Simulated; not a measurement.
# NdB6, r2SCAN: a self-consistent calculation at fixed positions

Program: an electronic-structure code (development build), plane waves with its own PAW datasets. The cell is a slab in vacuum. It was generated, and needn't be a real material.

## Input

Lengths are in Å, energies in eV and positions fractional. Keys for the starting density, mixing and convergence are left out.

```yaml
crystal:
  lattice:
    - [4.168194, 0.0, 0.0]
    - [0.006527, -4.168097, 0.0]
    - [0.0, 0.0, 16.461414]
  atoms:
    - { symbol: Nd, position: [0.995067, 0.05679, 0.091682] }
    - { symbol: B, position: [0.518013, 0.519252, 0.133658] }
    - { symbol: B, position: [0.487504, 0.501129, 0.042727] }
    - { symbol: B, position: [0.498424, 0.169715, 0.216729] }
    - { symbol: B, position: [0.480866, 0.803734, 0.209515] }
    - { symbol: B, position: [0.211548, 0.539578, 0.204608] }
    - { symbol: B, position: [0.78369, 0.541904, 0.214196] }
kpoints:
  mp_grid: { grid: [4, 4, 1], shift: [0.0, 0.0, 0.0] }
magnetization:
  spin_polarized: false
scf:
  occupations: { method: fermi_dirac }
  lower_state_search: standard
hamiltonian:
  pseudopotentials: { kind: paw }
  xc: r2scan
basis:
  ecutwfc: 500
```

## Result

- Free energy: -8277.1617 eV per cell, -1182.4517 eV per atom (its zero depends on the PAW datasets)
- Energy extrapolated to zero smearing: -8276.9738 eV per cell
- Valence electrons: 32
- k-points at the start of the run: 10
- Spin: not polarised

Electrons near each atom are the smooth valence density's integral over a sphere (radii in Å: Nd 1.40, B 1.15). The spheres may overlap, only waves up to 11 Å⁻¹ are summed, and the values aren't ionic charges.

| Atom | Electrons |
|---|---|
| Nd 1 | 11.40 |
| B 2 | 3.69 |
| B 3 | 2.73 |
| B 4 | 2.99 |
| B 5 | 3.76 |
| B 6 | 3.24 |
| B 7 | 3.11 |

Long-wave Fourier components of the smooth valence density, as the integral over the cell of the density times exp(-iG·r), in electrons:

| h k l | d, Å | Re | Im |
|---|---|---|---|
| 0 0 1 | 16.461 | 18.9 | -21.7 |
| 0 0 2 | 8.231 | -2.54 | -20.3 |
| 0 0 3 | 5.487 | -8.35 | -6.56 |
| 1 0 0 | 4.168 | 1.69 | 0.03 |
| 0 1 0 | 4.168 | 2.05 | -1.68 |
| 0 0 4 | 4.115 | -2.74 | -1.31 |
| 1 0 1 | 4.041 | 3.35 | 0.12 |
| 1 0 -1 | 4.041 | 3.23 | -0.12 |
| 0 1 1 | 4.041 | 2.61 | -2.55 |
| 0 1 -1 | 4.041 | 3.29 | -1.61 |
| 1 0 2 | 3.719 | 4.38 | -3.48 |
| 1 0 -2 | 3.719 | 4.22 | 3.51 |
| 0 1 2 | 3.719 | 1.52 | -5.38 |
| 0 1 -2 | 3.719 | 5.04 | 1.07 |

This state isn't known to be the ground state. Spin polarisation was switched off, and a magnetic state may lie much lower.
